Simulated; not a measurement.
# Sr3Li4N6Sn2, r2SCAN: a self-consistent calculation at fixed positions

Program: an electronic-structure code (development build), plane waves with its own PAW datasets. The cell is a known structure type with other elements put in, then strained and with its atoms displaced. It was generated, and needn't be a real material.

## Input

Lengths are in Å, energies in eV and positions fractional. Keys for the starting density, mixing and convergence are left out.

```yaml
crystal:
  lattice:
    - [3.113941, 5.156315, 0.06112]
    - [3.096172, -5.145428, -0.0641]
    - [0.145587, -0.078618, -6.327174]
  atoms:
    - { symbol: Sr, position: [0.982472, 0.973499, 0.021929] }
    - { symbol: Li, position: [0.55158, 0.169139, 0.896161] }
    - { symbol: Li, position: [0.856724, 0.465282, 0.077362] }
    - { symbol: Li, position: [0.467927, 0.809049, 0.152313] }
    - { symbol: Li, position: [0.186695, 0.515849, 0.877918] }
    - { symbol: Sr, position: [0.13646, 0.785436, 0.504607] }
    - { symbol: Sr, position: [0.825673, 0.184762, 0.507288] }
    - { symbol: "N", position: [0.614524, 0.893944, 0.816999] }
    - { symbol: "N", position: [0.152479, 0.429591, 0.209095] }
    - { symbol: "N", position: [0.460632, 0.125763, 0.181784] }
    - { symbol: "N", position: [0.85902, 0.538217, 0.803125] }
    - { symbol: "N", position: [0.308076, 0.302152, 0.588778] }
    - { symbol: "N", position: [0.701262, 0.712048, 0.392598] }
    - { symbol: Sn, position: [0.612038, 0.661039, 0.663899] }
    - { symbol: Sn, position: [0.383644, 0.392922, 0.333464] }
kpoints:
  mp_grid: { grid: [4, 4, 3], shift: [0.5, 0.5, 0.0] }
magnetization:
  spin_polarized: false
scf:
  occupations: { method: methfessel_paxton, width: 0.1383 }
  lower_state_search: "off"
hamiltonian:
  pseudopotentials: { kind: paw }
  xc: r2scan
basis:
  ecutwfc: 500
```

## Result

- Free energy: -25870.8319 eV per cell, -1724.7221 eV per atom (its zero depends on the PAW datasets)
- Energy extrapolated to zero smearing: -25870.8319 eV per cell
- Valence electrons: 100
- k-points at the start of the run: 24
- Spin: not polarised

Electrons near each atom are the smooth valence density's integral over a sphere (radii in Å: Sr 1.40, Li 1.40, N 1.02, Sn 1.40). The spheres may overlap, only waves up to 11 Å⁻¹ are summed, and the values aren't ionic charges.

| Atom | Electrons |
|---|---|
| Sr 1 | 8.14 |
| Li 2 | 3.64 |
| Li 3 | 3.68 |
| Li 4 | 3.39 |
| Li 5 | 3.08 |
| Sr 6 | 8.17 |
| Sr 7 | 8.19 |
| N 8 | 5.18 |
| N 9 | 5.22 |
| N 10 | 4.82 |
| N 11 | 4.90 |
| N 12 | 5.23 |
| N 13 | 5.22 |
| Sn 14 | 13.88 |
| Sn 15 | 14.29 |

Long-wave Fourier components of the smooth valence density, as its integral over the cell times exp(-iG·r), in electrons:

| h k l | d, Å | Re | Im |
|---|---|---|---|
| 0 0 1 | 6.326 | -13.5 | -1.14 |
| 1 0 0 | 5.327 | -9.17 | 3.40 |
| 0 1 0 | 5.308 | -10.1 | 2.70 |
| 1 -1 0 | 5.150 | 17.0 | 5.39 |
| 0 1 1 | 4.133 | -4.31 | -0.30 |
| 1 0 1 | 4.090 | -9.03 | 2.18 |
| 1 0 -1 | 4.059 | 22.0 | 0.51 |
| 1 -1 -1 | 4.043 | -8.51 | -0.40 |
| 0 1 -1 | 4.002 | 22.0 | -2.27 |
| 1 -1 1 | 3.946 | -10.2 | -3.73 |
| 0 0 2 | 3.163 | -1.33 | -1.13 |
| 1 1 0 | 3.104 | -7.40 | 5.58 |
| 2 -1 0 | 3.010 | -13.1 | -5.02 |
| 1 -2 0 | 2.999 | -7.89 | -4.97 |

This state isn't known to be the ground state.
